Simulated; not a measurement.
# MgO6Ti2, PBE: a self-consistent calculation at fixed positions

Program: an electronic-structure code (development build), plane waves with its own PAW datasets. The system is an isolated atom, molecule or cluster in a periodic box.

## Input

Lengths are in Å, energies in eV and positions fractional. Keys for the starting density, mixing and convergence are left out.

```yaml
crystal:
  lattice:
    - [16.739578, 0.0, 0.0]
    - [0.0, 14.553786, 0.0]
    - [0.0, 0.0, 16.261614]
  atoms:
    - { symbol: Mg, position: [0.345686361, 0.457477273, 0.425493608] }
    - { symbol: O, position: [0.372916631, 0.465531804, 0.538854318] }
    - { symbol: Ti, position: [0.466083125, 0.519037809, 0.569869311], spin: 3.0 }
    - { symbol: O, position: [0.497689701, 0.583811761, 0.483792837] }
    - { symbol: O, position: [0.434757566, 0.602395982, 0.644153161] }
    - { symbol: Ti, position: [0.560465063, 0.483696723, 0.428679253], spin: 3.0 }
    - { symbol: O, position: [0.534895136, 0.420134278, 0.51637856] }
    - { symbol: O, position: [0.654313639, 0.5361509, 0.460376617] }
    - { symbol: O, position: [0.58932429, 0.397604018, 0.355846839] }
kpoints:
  mp_grid: { grid: [1, 1, 1], shift: [0.0, 0.0, 0.0] }
magnetization:
  spin_polarized: true
scf:
  occupations: { method: fermi_dirac, width: 0.0547 }
  lower_state_search: "off"
hamiltonian:
  pseudopotentials: { kind: paw }
  xc: pbe
basis:
  ecutwfc: 420
```

## Result

- Free energy: -10323.6996 eV per cell, -1147.0777 eV per atom (its zero depends on the PAW datasets)
- Valence electrons: 70
- Spin: collinear
- Total spin moment of the cell: about -2.0 μB

Electrons near each atom are the smooth valence density's integral over a sphere (radii in Å: Mg 1.40, O 0.95, Ti 1.40). The spheres may overlap, only waves up to 11 Å⁻¹ are summed, and the values aren't ionic charges. The spin moments are the program's own, from other spheres that don't overlap.

| Atom | Electrons | Spin moment, μB |
|---|---|---|
| Mg 1 | 8.88 | 0.04 |
| O 2 | 5.65 | -0.07 |
| Ti 3 | 12.37 | 0.06 |
| O 4 | 5.66 | -0.16 |
| O 5 | 5.46 | -0.53 |
| Ti 6 | 12.49 | 0.10 |
| O 7 | 5.65 | -0.20 |
| O 8 | 5.40 | -0.69 |
| O 9 | 5.46 | -0.56 |

Long-wave Fourier components of the smooth valence density, as its integral over the cell times exp(-iG·r), in electrons:

| h k l | d, Å | Re | Im |
|---|---|---|---|
| 1 0 0 | 16.740 | -57.7 | -3.08 |
| 0 0 1 | 16.262 | -60.6 | -4.21 |
| 0 1 0 | 14.554 | -63.8 | -2.06 |
| 1 0 1 | 11.664 | 56.1 | 4.46 |
| 1 0 -1 | 11.664 | 43.7 | 1.11 |
| 1 1 0 | 10.983 | 53.2 | 3.98 |
| 1 -1 0 | 10.983 | 51.6 | 2.32 |
| 0 1 1 | 10.845 | 49.0 | 5.79 |
| 0 1 -1 | 10.845 | 62.3 | -2.21 |
| 1 1 1 | 9.102 | -44.8 | -4.72 |
| 1 1 -1 | 9.102 | -45.7 | -2.49 |
| 1 -1 1 | 9.102 | -56.8 | -4.18 |
| 1 -1 -1 | 9.102 | -35.1 | 0.14 |
| 2 0 0 | 8.370 | 30.0 | 2.54 |

This state isn't known to be the ground state.
